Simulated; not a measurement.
# InPd2Sn, a composed functional: a self-consistent calculation at fixed positions

Program: an electronic-structure code (development build), plane waves with its own PAW datasets. The cell is a known structure type with other elements put in, then strained and with its atoms displaced. It was generated, and needn't be a real material.

## Input

Lengths are in Å, energies in eV and positions fractional. Keys for the starting density, mixing and convergence are left out.

```yaml
crystal:
  lattice:
    - [0.030032, 3.465217, 3.453531]
    - [3.420901, 0.055259, 3.428305]
    - [3.407067, 3.426157, 0.069092]
  atoms:
    - { symbol: In, position: [0.024615, 0.010611, 0.040117] }
    - { symbol: Pd, position: [0.278627, 0.247938, 0.264466] }
    - { symbol: Pd, position: [0.701202, 0.714848, 0.71333] }
    - { symbol: Sn, position: [0.473381, 0.62168, 0.36213] }
kpoints:
  mp_grid: { grid: [5, 5, 5], shift: [0.0, 0.5, 0.0] }
magnetization:
  spin_polarized: false
scf:
  occupations: { method: fermi_dirac }
  lower_state_search: "off"
hamiltonian:
  pseudopotentials: { kind: paw }
  xc:
    exchange: { pbe: { weight: 1.0, kappa: 1.141, mu: 0.2139 } }
    correlation: pbe
basis:
  ecutwfc: 420
```

## Result

- Free energy: -25568.7049 eV per cell, -6392.1762 eV per atom (its zero depends on the PAW datasets)
- Energy extrapolated to zero smearing: -25568.6778 eV per cell
- Valence electrons: 63
- k-points at the start of the run: 63
- Spin: not polarised

Electrons near each atom are the smooth valence density's integral over a sphere (radii in Å: In 1.40, Pd 1.40, Sn 1.40). The spheres may overlap, only waves up to 11 Å⁻¹ are summed, and the values aren't ionic charges.

| Atom | Electrons |
|---|---|
| In 1 | 11.55 |
| Pd 2 | 17.31 |
| Pd 3 | 17.34 |
| Sn 4 | 12.40 |

Long-wave Fourier components of the smooth valence density, as its integral over the cell times exp(-iG·r), in electrons:

| h k l | d, Å | Re | Im |
|---|---|---|---|
| 1 1 1 | 3.994 | 11.8 | -3.51 |
| 1 0 0 | 3.947 | -7.38 | -3.49 |
| 0 1 0 | 3.909 | -0.81 | 5.85 |
| 0 0 1 | 3.888 | -1.93 | -10.0 |
| 1 0 1 | 3.417 | -11.1 | 1.31 |
| 1 1 0 | 3.405 | -8.06 | -11.2 |
| 0 1 1 | 3.399 | -7.37 | -6.29 |
| 2 1 1 | 2.446 | 24.3 | 3.51 |
| 1 2 1 | 2.421 | 25.5 | -0.64 |
| 1 1 2 | 2.415 | 21.3 | 6.54 |
| 1 -1 0 | 2.404 | 28.5 | 3.67 |
| 1 0 -1 | 2.390 | 29.6 | -3.71 |
| 0 1 -1 | 2.379 | 23.9 | -4.40 |
| 2 1 2 | 2.080 | -9.74 | -13.8 |

This state isn't known to be the ground state.
